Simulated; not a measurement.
# BaAlGeSi, r2SCAN: a self-consistent calculation at fixed positions

Program: an electronic-structure code (development build), plane waves with its own PAW datasets. The cell is a known structure type with other elements put in, at an estimated volume. It was generated, and needn't be a real material.

## Input

Lengths are in Å, energies in eV and positions fractional. Keys for the starting density, mixing and convergence are left out.

```yaml
crystal:
  lattice:
    - [2.264094, 3.921524, 0.0]
    - [-2.264094, 3.921524, 0.0]
    - [0.0, 0.0, 5.436173]
  atoms:
    - { symbol: Ba, position: [0.0, 0.0, 0.0] }
    - { symbol: Al, position: [0.66667, 0.66666, 0.5395] }
    - { symbol: Ge, position: [0.33333, 0.33334, 0.4551] }
    - { symbol: Si, position: [0.66667, 0.66666, 0.8703] }
kpoints:
  mp_grid: { grid: [5, 5, 4], shift: [0.0, 0.0, 0.0] }
magnetization:
  spin_polarized: false
scf:
  occupations: { method: fermi_dirac, width: 0.0193 }
  lower_state_search: "off"
hamiltonian:
  pseudopotentials: { kind: paw }
  xc: r2scan
basis:
  ecutwfc: 500
```

## Result

- Free energy: -11441.6449 eV per cell, -2860.4112 eV per atom (its zero depends on the PAW datasets)
- Energy extrapolated to zero smearing: -11441.6440 eV per cell
- Valence electrons: 31
- k-points at the start of the run: 17
- Spin: not polarised

Electrons near each atom are the smooth valence density's integral over a sphere (radii in Å: Ba 1.40, Al 1.40, Ge 1.40, Si 1.40). The spheres may overlap, only waves up to 11 Å⁻¹ are summed, and the values aren't ionic charges.

| Atom | Electrons |
|---|---|
| Ba 1 | 7.57 |
| Al 2 | 2.66 |
| Ge 3 | 12.79 |
| Si 4 | 3.90 |

Long-wave Fourier components of the smooth valence density, as its integral over the cell times exp(-iG·r), in electrons:

| h k l | d, Å | Re | Im |
|---|---|---|---|
| 0 0 1 | 5.436 | -4.68 | -0.88 |
| 0 1 0 | 3.921 | -2.04 | -6.78 |
| 1 0 0 | 3.921 | -2.04 | -6.78 |
| 1 1 0 | 3.921 | -2.04 | 6.78 |
| 0 1 1 | 3.180 | 4.95 | 9.39 |
| 0 1 -1 | 3.180 | 11.9 | 7.81 |
| 1 0 1 | 3.180 | 4.95 | 9.39 |
| 1 0 -1 | 3.180 | 11.9 | 7.81 |
| 1 1 1 | 3.180 | 11.9 | -7.81 |
| 1 1 -1 | 3.180 | 4.95 | -9.39 |
| 0 0 2 | 2.718 | 10.5 | 5.44 |
| 1 -1 0 | 2.264 | 9.86 | 0.00 |
| 1 2 0 | 2.264 | 9.86 | 0.00 |
| 2 1 0 | 2.264 | 9.86 | 0.00 |

This state isn't known to be the ground state.
